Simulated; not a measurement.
# Ho6S5Pb, r2SCAN +U: a self-consistent calculation at fixed positions

Program: an electronic-structure code (development build), plane waves with its own PAW datasets. The cell is a known structure type with other elements put in, then strained and with its atoms displaced. It was generated, and needn't be a real material.

## Input

Lengths are in Å, energies in eV and positions fractional. Keys for the starting density, mixing and convergence are left out.

```yaml
crystal:
  lattice:
    - [0.031492, 0.021429, 6.054646]
    - [4.352105, -4.333373, 3.034316]
    - [4.347851, 4.360611, -2.990545]
  atoms:
    - { symbol: Ho, position: [0.281447, 0.994427, 0.580288] }
    - { symbol: Ho, position: [0.263147, 0.418698, 0.998402] }
    - { symbol: Ho, position: [0.687654, 0.002265, 0.410834] }
    - { symbol: Ho, position: [0.692395, 0.57986, 0.006181] }
    - { symbol: S, position: [0.998218, 0.2554, 0.26943] }
    - { symbol: S, position: [0.255474, 0.724511, 0.273754] }
    - { symbol: S, position: [0.005515, 0.73632, 0.720012] }
    - { symbol: S, position: [0.732633, 0.250642, 0.754204] }
    - { symbol: S, position: [0.47236, 0.997853, 0.000681] }
    - { symbol: Ho, position: [0.750036, 0.494777, 0.497512] }
    - { symbol: Ho, position: [0.250124, 0.500708, 0.492596] }
    - { symbol: Pb, position: [0.048361, 0.01055, 0.991248] }
kpoints:
  mp_grid: { grid: [4, 3, 3], shift: [0.5, 0.0, 0.0] }
magnetization:
  spin_polarized: false
scf:
  occupations: { method: fermi_dirac }
hamiltonian:
  pseudopotentials: { kind: paw }
  xc: r2scan
  hubbard:
    projectors: all-electron-ortho-atomic
    sites: [{ species: Ho, l: f, u_eff: 3.46 }]
basis:
  ecutwfc: 500
```

## Result

- Free energy: -84415.1888 eV per cell, -7034.5991 eV per atom (its zero depends on the PAW datasets)
- Energy extrapolated to zero smearing: -84414.8703 eV per cell
- Valence electrons: 170
- k-points at the start of the run: 18
- Spin: not polarised

Electrons near each atom are the smooth valence density's integral over a sphere (radii in Å: Ho 1.40, S 1.32, Pb 1.40). The spheres may overlap, only waves up to 11 Å⁻¹ are summed, and the values aren't ionic charges.

| Atom | Electrons |
|---|---|
| Ho 1 | 19.23 |
| Ho 2 | 19.19 |
| Ho 3 | 19.21 |
| Ho 4 | 19.20 |
| S 5 | 5.87 |
| S 6 | 5.85 |
| S 7 | 5.82 |
| S 8 | 5.95 |
| S 9 | 5.74 |
| Ho 10 | 19.31 |
| Ho 11 | 19.45 |
| Pb 12 | 12.76 |

Eigenvalues of the Hubbard occupation matrices (for one spin):

- Ho 1 4f: 0.02 0.24 0.99 0.99 1.00 1.00 1.00
- Ho 2 4f: 0.02 0.24 0.99 1.00 1.00 1.00 1.00
- Ho 3 4f: 0.02 0.24 0.99 1.00 1.00 1.00 1.00
- Ho 4 4f: 0.02 0.24 0.99 1.00 1.00 1.00 1.00
- Ho 10 4f: 0.02 0.22 0.98 0.99 1.00 1.00 1.00
- Ho 11 4f: 0.03 0.22 0.98 0.99 0.99 1.00 1.00

Long-wave Fourier components of the smooth valence density, as its integral over the cell times exp(-iG·r), in electrons:

| h k l | d, Å | Re | Im |
|---|---|---|---|
| 0 0 1 | 6.176 | -17.5 | -1.99 |
| 0 1 0 | 6.138 | -17.3 | -1.04 |
| 1 1 0 | 4.993 | -3.99 | -6.07 |
| 1 0 0 | 4.988 | -3.48 | -6.19 |
| 1 1 -1 | 4.956 | -5.34 | -7.64 |
| 1 0 -1 | 4.946 | -3.05 | -5.23 |
| 0 1 -1 | 4.358 | -10.1 | -3.19 |
| 0 1 1 | 4.350 | -10.1 | 0.06 |
| 1 0 1 | 3.298 | 12.9 | -0.28 |
| 1 1 1 | 3.298 | 10.1 | -1.80 |
| 1 2 0 | 3.277 | 9.88 | -2.27 |
| 1 -1 0 | 3.273 | 7.72 | -0.35 |
| 1 2 -1 | 3.268 | 11.8 | -3.63 |
| 1 1 -2 | 3.266 | 12.0 | -6.17 |

This state isn't known to be the ground state.
